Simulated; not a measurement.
# SSn3, PBE: a self-consistent calculation at fixed positions

Program: an electronic-structure code (development build), plane waves with its own PAW datasets. The cell is a known structure type with other elements put in, then strained and with its atoms displaced. It was generated, and needn't be a real material.

## Input

Lengths are in Å, energies in eV and positions fractional. Keys for the starting density, mixing and convergence are left out.

```yaml
crystal:
  lattice:
    - [4.376597, -0.096445, -0.161551]
    - [-0.096445, 4.158636, 0.018803]
    - [-0.161551, 0.018803, 4.53321]
  atoms:
    - { symbol: S, position: [0.005311, 0.982722, 0.991194] }
    - { symbol: Sn, position: [0.980291, 0.518007, 0.485447] }
    - { symbol: Sn, position: [0.493347, 0.019997, 0.494381] }
    - { symbol: Sn, position: [0.51278, 0.493696, 0.002231] }
kpoints:
  mp_grid: { grid: [4, 4, 4], shift: [0.5, 0.5, 0.5] }
magnetization:
  spin_polarized: false
scf:
  occupations: { method: fermi_dirac }
  lower_state_search: "off"
hamiltonian:
  pseudopotentials: { kind: paw }
  xc: pbe
basis:
  ecutwfc: 420
```

## Result

- Free energy: -18973.2095 eV per cell, -4743.3024 eV per atom (its zero depends on the PAW datasets)
- Energy extrapolated to zero smearing: -18973.1697 eV per cell
- Valence electrons: 48
- k-points at the start of the run: 32
- Spin: not polarised

Electrons near each atom are the smooth valence density's integral over a sphere (radii in Å: S 1.32, Sn 1.40). The spheres may overlap, only waves up to 11 Å⁻¹ are summed, and the values aren't ionic charges.

| Atom | Electrons |
|---|---|
| S 1 | 5.23 |
| Sn 2 | 12.29 |
| Sn 3 | 12.31 |
| Sn 4 | 12.27 |

Long-wave Fourier components of the smooth valence density, as its integral over the cell times exp(-iG·r), in electrons:

| h k l | d, Å | Re | Im |
|---|---|---|---|
| 0 0 1 | 4.524 | -6.48 | -1.26 |
| 1 0 0 | 4.365 | -6.48 | 1.55 |
| 0 1 0 | 4.155 | -6.35 | -0.11 |
| 1 0 -1 | 3.261 | -5.67 | 0.09 |
| 1 -1 0 | 3.079 | -5.27 | -4.72 |
| 0 1 1 | 3.070 | -5.51 | 0.80 |
| 0 1 -1 | 3.051 | -5.55 | -0.65 |
| 1 0 1 | 3.034 | -5.24 | -0.29 |
| 1 1 0 | 2.945 | -5.38 | 0.45 |
| 1 -1 -1 | 2.614 | 23.2 | 0.83 |
| 1 1 -1 | 2.519 | 22.4 | -1.52 |
| 1 -1 1 | 2.482 | 21.5 | 2.49 |
| 1 1 1 | 2.419 | 21.3 | 0.21 |
| 0 0 2 | 2.262 | 19.4 | 1.52 |

This state isn't known to be the ground state.
